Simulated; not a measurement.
# CoW2B2, a composed functional: a self-consistent calculation at fixed positions

Program: an electronic-structure code (development build), plane waves with its own PAW datasets. The cell matches entry 1510989 of the Crystallography Open Database, at 1.011 times its volume per atom.

## Input

Lengths are in Å, energies in eV and positions fractional. Keys for the starting density, mixing and convergence are left out.

```yaml
crystal:
  lattice:
    - [0.0, 0.0, 3.188784]
    - [3.550621, -2.290464, 1.594392]
    - [3.550621, 2.290464, -1.594392]
  atoms:
    - { symbol: Co, position: [0.0, 0.0, 0.0], spin: 3.0 }
    - { symbol: W, position: [0.5, 0.705, 0.705], spin: 1.0 }
    - { symbol: W, position: [0.5, 0.295, 0.295], spin: 1.0 }
    - { symbol: B, position: [0.8, 0.7, 0.3] }
    - { symbol: B, position: [0.2, 0.3, 0.7] }
kpoints:
  mp_grid: { grid: [7, 5, 5], shift: [0, 0, 0] }
magnetization:
  spin_polarized: true
scf:
  occupations: { method: fermi_dirac }
hamiltonian:
  pseudopotentials: { kind: paw }
  xc:
    exchange: hjs_pbesol
    correlation: pbesol
    exx: { coeff: 0.281, omega: 0.151 }
basis:
  ecutwfc: 420
```

## Result

- Free energy: -26000.8869 eV per cell, -5200.1774 eV per atom (its zero depends on the PAW datasets)
- Energy extrapolated to zero smearing: -26000.8708 eV per cell
- Valence electrons: 51
- k-points at the start of the run: 54
- Spin: collinear
- Total spin moment of the cell: about 1.2 μB

Electrons near each atom are the smooth valence density's integral over a sphere (radii in Å: Co 1.39, W 1.40, B 1.15). The spheres may overlap, only waves up to 11 Å⁻¹ are summed, and the values aren't ionic charges. The spin moments are the program's own, from other spheres that don't overlap.

| Atom | Electrons | Spin moment, μB |
|---|---|---|
| Co 1 | 17.68 | 1.26 |
| W 2 | 12.72 | 0.02 |
| W 3 | 12.72 | 0.02 |
| B 4 | 3.26 | -0.03 |
| B 5 | 3.26 | -0.03 |

Long-wave Fourier components of the smooth valence density, as its integral over the cell times exp(-iG·r), in electrons:

| h k l | d, Å | Re | Im |
|---|---|---|---|
| 0 0 1 | 3.849 | 7.75 | 0.00 |
| 0 1 0 | 3.849 | 7.76 | 0.00 |
| 0 1 1 | 3.551 | 2.46 | 0.00 |
| 1 0 -1 | 2.909 | 13.7 | 0.00 |
| 1 1 0 | 2.909 | 13.7 | 0.00 |
| 1 0 0 | 2.617 | 0.19 | 0.00 |
| 1 1 -1 | 2.617 | 0.19 | 0.00 |
| 0 1 -1 | 2.291 | 19.3 | 0.00 |
| 1 1 1 | 2.107 | 17.5 | 0.00 |
| 1 -1 -1 | 2.107 | 17.5 | 0.00 |
| 1 0 -2 | 2.107 | 17.5 | 0.00 |
| 1 2 0 | 2.107 | 17.5 | 0.00 |
| 0 1 2 | 2.103 | 16.0 | 0.00 |
| 0 2 1 | 2.103 | 16.0 | 0.00 |

This state isn't known to be the ground state.
